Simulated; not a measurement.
# CuBr, r2SCAN: a self-consistent calculation at fixed positions

Program: an electronic-structure code (development build), plane waves with its own PAW datasets. The cell matches entry 9008841 of the Crystallography Open Database, at 1.123 times its volume per atom.

## Input

Lengths are in Å, energies in eV and positions fractional. Keys for the starting density, mixing and convergence are left out.

```yaml
crystal:
  lattice:
    - [0.0, 2.957484, 2.957484]
    - [2.957484, 0.0, 2.957484]
    - [2.957484, 2.957484, 0.0]
  atoms:
    - { symbol: Cu, position: [0.0, 0.0, 0.0] }
    - { symbol: Br, position: [0.25, 0.25, 0.25] }
kpoints:
  mp_grid: { grid: [5, 5, 5], shift: [0.0, 0.0, 0.0] }
magnetization:
  spin_polarized: false
scf:
  occupations: { method: fermi_dirac }
  lower_state_search: "off"
hamiltonian:
  pseudopotentials: { kind: paw }
  xc: r2scan
basis:
  ecutwfc: 500
```

## Result

- Free energy: -9424.6439 eV per cell, -4712.3219 eV per atom (its zero depends on the PAW datasets)
- Energy extrapolated to zero smearing: -9424.6432 eV per cell
- Valence electrons: 26
- k-points at the start of the run: 10
- Spin: not polarised

Electrons near each atom are the smooth valence density's integral over a sphere (radii in Å: Cu 1.40, Br 1.40). The spheres may overlap, only waves up to 11 Å⁻¹ are summed, and the values aren't ionic charges.

| Atom | Electrons |
|---|---|
| Cu 1 | 18.32 |
| Br 2 | 6.24 |

Long-wave Fourier components of the smooth valence density, as its integral over the cell times exp(-iG·r), in electrons:

| h k l | d, Å | Re | Im |
|---|---|---|---|
| 0 0 1 | 3.415 | 15.4 | -3.50 |
| 0 1 0 | 3.415 | 15.4 | -3.50 |
| 1 0 0 | 3.415 | 15.4 | -3.50 |
| 1 1 1 | 3.415 | 15.4 | 3.50 |
| 0 1 1 | 2.958 | 11.8 | 0.00 |
| 1 0 1 | 2.958 | 11.8 | 0.00 |
| 1 1 0 | 2.958 | 11.8 | 0.00 |
| 1 2 1 | 2.091 | 12.9 | 0.00 |
| 2 1 1 | 2.091 | 12.9 | 0.00 |
| 0 1 -1 | 2.091 | 12.9 | 0.00 |
| 1 0 -1 | 2.091 | 12.9 | 0.00 |
| 1 1 2 | 2.091 | 12.9 | 0.00 |
| 1 -1 0 | 2.091 | 12.9 | 0.00 |
| 1 1 -1 | 1.783 | 10.5 | -0.30 |

This state isn't known to be the ground state.
